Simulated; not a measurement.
# O12Br6, PBE: a self-consistent calculation at fixed positions

Program: an electronic-structure code (development build), plane waves with its own PAW datasets. The cell is a slab in vacuum. It was generated, and needn't be a real material.

## Input

Lengths are in Å, energies in eV and positions fractional. Keys for the starting density, mixing and convergence are left out.

```yaml
crystal:
  lattice:
    - [5.122209, 0.0, 0.0]
    - [-0.005436, -6.79611, 0.0]
    - [0.0, 0.0, 17.401706]
  atoms:
    - { symbol: O, position: [0.13529, 0.178889, 0.031328] }
    - { symbol: O, position: [0.629719, 0.155373, 0.178023] }
    - { symbol: O, position: [0.14401, 0.153518, 0.322934] }
    - { symbol: O, position: [0.625137, 0.834369, 0.031434] }
    - { symbol: O, position: [0.127974, 0.859032, 0.180628] }
    - { symbol: O, position: [0.650429, 0.834511, 0.341662] }
    - { symbol: O, position: [0.379985, 0.98262, 0.110162] }
    - { symbol: O, position: [0.838018, 0.019043, 0.259243] }
    - { symbol: O, position: [0.398367, 0.018375, 0.407995] }
    - { symbol: O, position: [0.863964, 0.996257, 0.102662] }
    - { symbol: O, position: [0.389255, 0.992869, 0.25337] }
    - { symbol: O, position: [0.871982, 0.010298, 0.398771] }
    - { symbol: Br, position: [0.110915, 0.653469, 0.037508] }
    - { symbol: Br, position: [0.631329, 0.639864, 0.172798] }
    - { symbol: Br, position: [0.116172, 0.670193, 0.321283] }
    - { symbol: Br, position: [0.575635, 0.34565, 0.040327] }
    - { symbol: Br, position: [0.144945, 0.341614, 0.188882] }
    - { symbol: Br, position: [0.660271, 0.379493, 0.331541] }
kpoints:
  mp_grid: { grid: [4, 3, 1], shift: [0.5, 0.0, 0.0] }
magnetization:
  spin_polarized: false
scf:
  occupations: { method: fermi_dirac }
  lower_state_search: "off"
hamiltonian:
  pseudopotentials: { kind: paw }
  xc: pbe
basis:
  ecutwfc: 420
```

## Result

- Free energy: -23446.0134 eV per cell, -1302.5563 eV per atom (its zero depends on the PAW datasets)
- Energy extrapolated to zero smearing: -23445.5710 eV per cell
- Valence electrons: 114
- k-points at the start of the run: 6
- Spin: not polarised

Electrons near each atom are the smooth valence density's integral over a sphere (radii in Å: O 0.95, Br 1.40). The spheres may overlap, only waves up to 11 Å⁻¹ are summed, and the values aren't ionic charges.

| Atom | Electrons |
|---|---|
| O 1 | 5.11 |
| O 2 | 5.11 |
| O 3 | 5.08 |
| O 4 | 5.11 |
| O 5 | 5.11 |
| O 6 | 5.10 |
| O 7 | 5.10 |
| O 8 | 5.11 |
| O 9 | 5.08 |
| O 10 | 5.09 |
| O 11 | 5.11 |
| O 12 | 5.09 |
| Br 13 | 5.69 |
| Br 14 | 5.70 |
| Br 15 | 5.67 |
| Br 16 | 5.67 |
| Br 17 | 5.69 |
| Br 18 | 5.68 |

Long-wave Fourier components of the smooth valence density, as its integral over the cell times exp(-iG·r), in electrons:

| h k l | d, Å | Re | Im |
|---|---|---|---|
| 0 0 1 | 17.402 | 22.6 | -76.9 |
| 0 0 2 | 8.701 | -11.3 | -8.14 |
| 0 1 0 | 6.796 | 31.0 | -0.29 |
| 0 1 1 | 6.330 | -2.07 | -22.2 |
| 0 1 -1 | 6.330 | -1.23 | 23.1 |
| 0 0 3 | 5.801 | 16.9 | -15.9 |
| 0 1 2 | 5.356 | -4.23 | 1.67 |
| 0 1 -2 | 5.356 | -4.61 | 0.00 |
| 1 0 0 | 5.122 | -2.13 | 1.73 |
| 1 0 1 | 4.914 | 0.75 | -1.37 |
| 1 0 -1 | 4.914 | -2.53 | -2.97 |
| 1 0 2 | 4.414 | -4.03 | 1.20 |
| 1 0 -2 | 4.414 | 0.71 | -2.00 |
| 0 1 3 | 4.412 | 0.46 | -7.83 |

This state isn't known to be the ground state.
